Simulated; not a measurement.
# Co4B2, PBE: a self-consistent calculation at fixed positions

Program: an electronic-structure code (development build), plane waves with its own PAW datasets. The cell is a slab in vacuum. It was generated, and needn't be a real material.

## Input

Lengths are in Å, energies in eV and positions fractional. Keys for the starting density, mixing and convergence are left out.

```yaml
crystal:
  lattice:
    - [4.315354, 0.0, 0.0]
    - [-0.909084, 4.034547, 0.0]
    - [0.0, 0.0, 13.696016]
  atoms:
    - { symbol: Co, position: [0.061259, 0.255542, 0.152177] }
    - { symbol: Co, position: [0.934942, 0.745425, 0.042926] }
    - { symbol: Co, position: [0.526921, 0.149014, 0.077114] }
    - { symbol: Co, position: [0.679308, 0.675243, 0.192593] }
    - { symbol: B, position: [0.185555, 0.796277, 0.173978] }
    - { symbol: B, position: [0.398947, 0.601898, 0.058502] }
kpoints:
  mp_grid: { grid: [4, 5, 1], shift: [0.0, 0.5, 0.0] }
magnetization:
  spin_polarized: false
scf:
  occupations: { method: fermi_dirac }
  lower_state_search: "off"
hamiltonian:
  pseudopotentials: { kind: paw }
  xc: pbe
basis:
  ecutwfc: 420
```

## Result

- Free energy: -20811.2683 eV per cell, -3468.5447 eV per atom (its zero depends on the PAW datasets)
- Energy extrapolated to zero smearing: -20811.0461 eV per cell
- Valence electrons: 74
- k-points at the start of the run: 11
- Spin: not polarised

Electrons near each atom are the smooth valence density's integral over a sphere (radii in Å: Co 1.39, B 1.15). The spheres may overlap, only waves up to 11 Å⁻¹ are summed, and the values aren't ionic charges.

| Atom | Electrons |
|---|---|
| Co 1 | 16.80 |
| Co 2 | 16.66 |
| Co 3 | 16.74 |
| Co 4 | 16.60 |
| B 5 | 2.79 |
| B 6 | 2.75 |

Long-wave Fourier components of the smooth valence density, as the integral over the cell of the density times exp(-iG·r), in electrons:

| h k l | d, Å | Re | Im |
|---|---|---|---|
| 0 0 1 | 13.696 | 50.4 | -45.1 |
| 0 0 2 | 6.848 | 5.80 | -50.6 |
| 0 0 3 | 4.565 | -16.6 | -24.1 |
| 1 0 0 | 4.210 | 5.34 | 12.6 |
| 0 1 0 | 4.035 | 0.15 | 4.05 |
| 1 0 1 | 4.024 | 12.7 | 4.91 |
| 1 0 -1 | 4.024 | -3.79 | 9.33 |
| 0 1 1 | 3.870 | 3.93 | 4.19 |
| 0 1 -1 | 3.870 | 2.61 | -0.93 |
| 1 0 2 | 3.586 | 7.91 | -4.46 |
| 1 0 -2 | 3.586 | -4.33 | 1.67 |
| 0 1 2 | 3.476 | 2.85 | -0.69 |
| 0 1 -2 | 3.476 | 12.3 | 2.10 |
| 0 0 4 | 3.424 | -7.78 | -2.70 |

This state isn't known to be the ground state. Spin polarisation was switched off, and a magnetic state may lie much lower.
